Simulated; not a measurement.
# Ge4Au4Sm4, PBE: a self-consistent calculation at fixed positions

Program: an electronic-structure code (development build), plane waves with its own PAW datasets. The cell is a known structure type with other elements put in, at an estimated volume. It was generated, and needn't be a real material.

## Input

Lengths are in Å, energies in eV and positions fractional. Keys for the starting density, mixing and convergence are left out.

```yaml
crystal:
  lattice:
    - [2.23600849, 3.87287718, 7.41137845]
    - [-2.23600849, 3.87287718, 0.0]
    - [2.23600849, 3.87287718, -7.41137845]
  atoms:
    - { symbol: Ge, position: [0.07915, 0.3334, 0.25415], spin: 0.0 }
    - { symbol: Ge, position: [0.57915, 0.3334, 0.75415], spin: 0.0 }
    - { symbol: Ge, position: [0.4958, 0.6667, 0.1708], spin: 0.0 }
    - { symbol: Ge, position: [0.9958, 0.6667, 0.6708], spin: 0.0 }
    - { symbol: Au, position: [0.29165, 0.3334, 0.04165], spin: 0.0 }
    - { symbol: Au, position: [0.79165, 0.3334, 0.54165], spin: 0.0 }
    - { symbol: Au, position: [0.2083, 0.6667, 0.4583], spin: 0.0 }
    - { symbol: Au, position: [0.7083, 0.6667, 0.9583], spin: 0.0 }
    - { symbol: Sm, position: [0.01705, 0.0, 0.98295], spin: 5.0 }
    - { symbol: Sm, position: [0.51705, 0.0, 0.48295], spin: -5.0 }
    - { symbol: Sm, position: [0.26705, 0.0, 0.73295], spin: 5.0 }
    - { symbol: Sm, position: [0.76705, 0.0, 0.23295], spin: -5.0 }
kpoints:
  mp_grid: { grid: [3, 5, 3], shift: [0.5, 0.5, 0.5] }
magnetization:
  spin_polarized: true
scf:
  occupations: { method: gaussian, width: 0.1936 }
hamiltonian:
  pseudopotentials: { kind: paw }
  xc: pbe
basis:
  ecutwfc: 420
```

## Result

- Free energy: -102764.1643 eV per cell, -8563.6804 eV per atom (its zero depends on the PAW datasets)
- Energy extrapolated to zero smearing: -102763.8772 eV per cell
- Valence electrons: 196
- k-points at the start of the run: 23
- Spin: collinear
- Total spin moment of the cell: about 0.0 μB

Electrons near each atom are the smooth valence density's integral over a sphere (radii in Å: Ge 1.40, Au 1.40, Sm 1.40). The spheres may overlap, only waves up to 11 Å⁻¹ are summed, and the values aren't ionic charges. The spin moments are the program's own, from other spheres that don't overlap.

| Atom | Electrons | Spin moment, μB |
|---|---|---|
| Ge 1 | 13.04 | 0.00 |
| Ge 2 | 13.04 | 0.00 |
| Ge 3 | 13.04 | 0.01 |
| Ge 4 | 13.04 | -0.01 |
| Au 5 | 18.00 | 0.00 |
| Au 6 | 18.00 | 0.00 |
| Au 7 | 18.00 | 0.00 |
| Au 8 | 18.00 | 0.00 |
| Sm 9 | 13.78 | 5.49 |
| Sm 10 | 13.78 | -5.48 |
| Sm 11 | 13.78 | 5.48 |
| Sm 12 | 13.78 | -5.48 |

Long-wave Fourier components of the smooth valence density, as its integral over the cell times exp(-iG·r), in electrons:

| h k l | d, Å | Re | Im |
|---|---|---|---|
| 0 1 0 | 3.873 | -7.32 | 0.02 |
| 1 0 1 | 3.873 | -7.33 | -0.02 |
| 1 1 1 | 3.873 | -7.30 | 0.00 |
| 2 0 -2 | 3.706 | -42.2 | 17.6 |
| 1 1 -1 | 3.433 | -13.0 | -16.4 |
| 2 0 0 | 3.433 | -13.0 | -16.4 |
| 0 0 2 | 3.433 | 13.0 | -16.4 |
| 1 -1 -1 | 3.433 | 13.0 | 16.5 |
| 2 1 0 | 3.433 | 13.0 | 16.4 |
| 0 1 2 | 3.433 | -13.0 | 16.4 |
| 1 0 -3 | 2.678 | 59.6 | -27.5 |
| 2 1 -2 | 2.678 | 59.6 | -27.5 |
| 2 -1 -2 | 2.678 | 59.6 | -27.5 |
| 3 0 -1 | 2.678 | 59.6 | -27.5 |

This state isn't known to be the ground state. An open f shell has many self-consistent states, and a run often ends in a higher one.
